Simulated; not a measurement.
# Hg2B2Au2, PBE: a self-consistent calculation at fixed positions

Program: an electronic-structure code (development build), plane waves with its own PAW datasets. The cell is a known structure type with other elements put in, then strained and with its atoms displaced. It was generated, and needn't be a real material.

## Input

Lengths are in Å, energies in eV and positions fractional. Keys for the starting density, mixing and convergence are left out.

```yaml
crystal:
  lattice:
    - [2.092771, 3.584148, -0.019867]
    - [-1.975584, 3.51649, 0.023173]
    - [-0.072129, 0.003199, 6.780117]
  atoms:
    - { symbol: Hg, position: [0.029826, 0.942675, 0.029384] }
    - { symbol: Hg, position: [0.95574, 0.035738, 0.482592] }
    - { symbol: B, position: [0.388353, 0.301018, 0.288668] }
    - { symbol: B, position: [0.293761, 0.323231, 0.704425] }
    - { symbol: Au, position: [0.566521, 0.742473, 0.220538] }
    - { symbol: Au, position: [0.676214, 0.653951, 0.784937] }
kpoints:
  mp_grid: { grid: [5, 5, 3], shift: [0.5, 0.0, 0.0] }
magnetization:
  spin_polarized: false
scf:
  occupations: { method: fermi_dirac }
  lower_state_search: "off"
hamiltonian:
  pseudopotentials: { kind: paw }
  xc: pbe
basis:
  ecutwfc: 420
```

## Result

- Free energy: -54230.5038 eV per cell, -9038.4173 eV per atom (its zero depends on the PAW datasets)
- Energy extrapolated to zero smearing: -54230.4653 eV per cell
- Valence electrons: 84
- k-points at the start of the run: 38
- Spin: not polarised

Electrons near each atom are the smooth valence density's integral over a sphere (radii in Å: Hg 1.40, B 1.15, Au 1.40). The spheres may overlap, only waves up to 11 Å⁻¹ are summed, and the values aren't ionic charges.

| Atom | Electrons |
|---|---|
| Hg 1 | 18.85 |
| Hg 2 | 18.61 |
| B 3 | 2.61 |
| B 4 | 2.31 |
| Au 5 | 18.30 |
| Au 6 | 17.89 |

Long-wave Fourier components of the smooth valence density, as its integral over the cell times exp(-iG·r), in electrons:

| h k l | d, Å | Re | Im |
|---|---|---|---|
| 0 0 1 | 6.779 | 5.36 | -5.40 |
| 1 0 0 | 3.580 | 7.62 | 16.0 |
| 1 1 0 | 3.549 | 14.9 | -18.2 |
| 0 1 0 | 3.479 | 17.3 | 22.8 |
| 0 0 2 | 3.389 | -0.15 | -1.26 |
| 1 0 -1 | 3.189 | 2.78 | -4.75 |
| 1 1 1 | 3.146 | -1.89 | -9.10 |
| 1 0 1 | 3.142 | -8.21 | 0.53 |
| 1 1 -1 | 3.142 | -2.13 | 2.18 |
| 0 1 1 | 3.119 | 0.61 | 2.43 |
| 0 1 -1 | 3.071 | -4.45 | 22.0 |
| 1 0 -2 | 2.484 | 35.8 | -8.89 |
| 1 1 2 | 2.453 | 28.2 | 14.8 |
| 0 1 2 | 2.451 | 26.3 | -16.7 |

This state isn't known to be the ground state.
